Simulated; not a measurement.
# Y2C2I2, a composed functional: a self-consistent calculation at fixed positions

Program: an electronic-structure code (development build), plane waves with its own PAW datasets. The cell is strained, with displaced atoms. It was generated, and needn't be a real material.

## Input

Lengths are in Å, energies in eV and positions fractional. Keys for the starting density, mixing and convergence are left out.

```yaml
crystal:
  lattice:
    - [0.027662, 3.658363, -0.038917]
    - [3.6168, -1.803516, -0.068596]
    - [0.803126, 0.108543, -10.070707]
  atoms:
    - { symbol: "Y", position: [0.170643, 0.314089, 0.863495] }
    - { symbol: "Y", position: [0.878179, 0.721635, 0.135525] }
    - { symbol: C, position: [0.38875, 0.813084, 0.970788] }
    - { symbol: C, position: [0.604684, 0.154954, 0.033714] }
    - { symbol: I, position: [0.212266, 0.341984, 0.316939] }
    - { symbol: I, position: [0.830718, 0.657535, 0.646124] }
kpoints:
  mp_grid: { grid: [3, 3, 1], shift: [0, 0, 0] }
magnetization:
  spin_polarized: false
scf:
  occupations: { method: fermi_dirac }
hamiltonian:
  pseudopotentials: { kind: paw }
  xc: { preset: r2scan0, exx: 0.061 }
basis:
  ecutwfc: 500
```

## Result

The hybrid ran on the mesh above. Its free energy and density were then corrected to a 6×5×2 mesh, by adding the change that an r2SCAN run showed between the two meshes.

- Free energy: -23283.5899 eV per cell, -3880.5983 eV per atom (its zero depends on the PAW datasets)
- Valence electrons: 64
- k-points at the start of the run: 5
- Spin: not polarised

Electrons near each atom are the smooth valence density's integral over a sphere (radii in Å: Y 1.40, C 1.06, I 1.40). The spheres may overlap, only waves up to 11 Å⁻¹ are summed, and the values aren't ionic charges.

| Atom | Electrons |
|---|---|
| Y 1 | 9.01 |
| Y 2 | 9.10 |
| C 3 | 4.06 |
| C 4 | 4.02 |
| I 5 | 15.29 |
| I 6 | 15.19 |

Long-wave Fourier components of the smooth valence density, as its integral over the cell times exp(-iG·r), in electrons:

| h k l | d, Å | Re | Im |
|---|---|---|---|
| 0 0 1 | 10.047 | 4.41 | -1.96 |
| 0 0 2 | 5.023 | -8.79 | -3.32 |
| 0 1 0 | 3.612 | -14.0 | 0.66 |
| 0 1 1 | 3.517 | -2.11 | -1.73 |
| 0 0 3 | 3.349 | 15.4 | 7.28 |
| 0 1 -1 | 3.292 | 14.5 | -0.89 |
| 1 0 0 | 3.280 | 10.7 | -2.22 |
| 1 -1 0 | 3.247 | 14.4 | -1.60 |
| 1 0 1 | 3.180 | -13.1 | -1.30 |
| 1 -1 -1 | 3.115 | -13.4 | 5.01 |
| 0 1 2 | 3.088 | 31.0 | 3.66 |
| 1 -1 1 | 3.064 | 1.16 | 0.35 |
| 1 0 -1 | 3.059 | 5.84 | -2.97 |
| 1 0 2 | 2.832 | 17.2 | 0.19 |

This state isn't known to be the ground state.
